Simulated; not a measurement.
# NH3, PBE: a self-consistent calculation at fixed positions

Program: an electronic-structure code (development build), plane waves with its own PAW datasets. The system is an isolated atom, molecule or cluster in a periodic box.

## Input

Lengths are in Å, energies in eV and positions fractional. Keys for the starting density, mixing and convergence are left out.

```yaml
crystal:
  lattice:
    - [10.269695, 0.0, 0.0]
    - [0.0, 10.620269, 0.0]
    - [0.0, 0.0, 10.588482]
  atoms:
    - { symbol: "N", position: [0.5226577, 0.476015264, 0.481187509], spin: 1.0 }
    - { symbol: H, position: [0.456110271, 0.439983148, 0.430757681] }
    - { symbol: H, position: [0.543889729, 0.560016852, 0.45364585] }
    - { symbol: H, position: [0.49304223, 0.482436647, 0.569242319] }
kpoints:
  mp_grid: { grid: [1, 1, 1], shift: [0.0, 0.0, 0.0] }
magnetization:
  spin_polarized: true
scf:
  occupations: { method: gaussian, width: 0.0166 }
hamiltonian:
  pseudopotentials: { kind: paw }
  xc: pbe
basis:
  ecutwfc: 420
total_charge: 1
```

## Result

- Free energy: -423.5230 eV per cell, -105.8808 eV per atom (its zero depends on the PAW datasets)
- Energy extrapolated to zero smearing: -423.5230 eV per cell
- Valence electrons: 7
- k-points at the start of the run: 1
- Spin: collinear
- Total spin moment of the cell: about 1.0 μB

Electrons near each atom are the smooth valence density's integral over a sphere (radii in Å: N 1.02, H 0.66). The spheres may overlap, only waves up to 11 Å⁻¹ are summed, and the values aren't ionic charges. The spin moments are the program's own, from other spheres that don't overlap.

| Atom | Electrons | Spin moment, μB |
|---|---|---|
| N 1 | 5.30 | 0.22 |
| H 2 | 1.06 | 0.00 |
| H 3 | 1.03 | 0.00 |
| H 4 | 0.99 | 0.00 |

Long-wave Fourier components of the smooth valence density, as its integral over the cell times exp(-iG·r), in electrons:

| h k l | d, Å | Re | Im |
|---|---|---|---|
| 0 1 0 | 10.620 | -6.65 | -0.78 |
| 0 0 1 | 10.588 | -6.62 | -0.76 |
| 1 0 0 | 10.270 | -6.69 | 0.64 |
| 0 1 1 | 7.498 | 6.21 | 1.44 |
| 0 1 -1 | 7.498 | 6.37 | 0.03 |
| 1 1 0 | 7.383 | 6.32 | 0.14 |
| 1 -1 0 | 7.383 | 6.40 | -1.36 |
| 1 0 1 | 7.372 | 6.39 | 0.10 |
| 1 0 -1 | 7.372 | 6.26 | -1.33 |
| 1 1 1 | 6.056 | -5.97 | -0.75 |
| 1 1 -1 | 6.056 | -6.00 | 0.52 |
| 1 -1 1 | 6.056 | -6.19 | 0.61 |
| 1 -1 -1 | 6.056 | -5.91 | 1.99 |
| 0 2 0 | 5.310 | 5.71 | 1.40 |

This state isn't known to be the ground state.
